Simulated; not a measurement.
# Th2Ir4, PBE: a self-consistent calculation at fixed positions

Program: an electronic-structure code (development build), plane waves with its own PAW datasets. The cell is a known structure type with other elements put in, at an estimated volume. It was generated, and needn't be a real material.

## Input

Lengths are in Å, energies in eV and positions fractional. Keys for the starting density, mixing and convergence are left out.

```yaml
crystal:
  lattice:
    - [0.0, 3.847882, 3.847882]
    - [3.847882, 0.0, 3.847882]
    - [3.847882, 3.847882, 0.0]
  atoms:
    - { symbol: Th, position: [0.0, 0.0, 0.0] }
    - { symbol: Th, position: [0.25, 0.25, 0.25] }
    - { symbol: Ir, position: [0.625, 0.625, 0.625] }
    - { symbol: Ir, position: [0.125, 0.625, 0.625] }
    - { symbol: Ir, position: [0.625, 0.625, 0.125] }
    - { symbol: Ir, position: [0.625, 0.125, 0.625] }
kpoints:
  mp_grid: { grid: [4, 4, 4], shift: [0.0, 0.0, 0.0] }
magnetization:
  spin_polarized: false
scf:
  occupations: { method: cold, width: 0.011 }
  lower_state_search: "off"
hamiltonian:
  pseudopotentials: { kind: paw }
  xc: pbe
basis:
  ecutwfc: 420
```

## Result

- Free energy: -74213.3742 eV per cell, -12368.8957 eV per atom (its zero depends on the PAW datasets)
- Energy extrapolated to zero smearing: -74213.3739 eV per cell
- Valence electrons: 92
- k-points at the start of the run: 8
- Spin: not polarised

Electrons near each atom are the smooth valence density's integral over a sphere (radii in Å: Th 1.40, Ir 1.40). The spheres may overlap, only waves up to 11 Å⁻¹ are summed, and the values aren't ionic charges.

| Atom | Electrons |
|---|---|
| Th 1 | 8.69 |
| Th 2 | 8.69 |
| Ir 3 | 16.11 |
| Ir 4 | 16.11 |
| Ir 5 | 16.11 |
| Ir 6 | 16.11 |

Long-wave Fourier components of the smooth valence density, as its integral over the cell times exp(-iG·r), in electrons:

| h k l | d, Å | Re | Im |
|---|---|---|---|
| 0 0 1 | 4.443 | -11.7 | 11.7 |
| 0 1 0 | 4.443 | -11.7 | 11.7 |
| 1 0 0 | 4.443 | -11.7 | 11.7 |
| 1 1 1 | 4.443 | -11.7 | -11.7 |
| 0 1 -1 | 2.721 | 5.95 | 0.00 |
| 1 0 -1 | 2.721 | 5.95 | 0.00 |
| 1 1 2 | 2.721 | 5.95 | 0.00 |
| 1 2 1 | 2.721 | 5.95 | 0.00 |
| 1 -1 0 | 2.721 | 5.95 | 0.00 |
| 2 1 1 | 2.721 | 5.95 | 0.00 |
| 0 1 2 | 2.320 | 12.2 | 12.2 |
| 0 2 1 | 2.320 | 12.2 | 12.2 |
| 1 0 2 | 2.320 | 12.2 | 12.2 |
| 1 1 -1 | 2.320 | 12.2 | -12.2 |

This state isn't known to be the ground state.
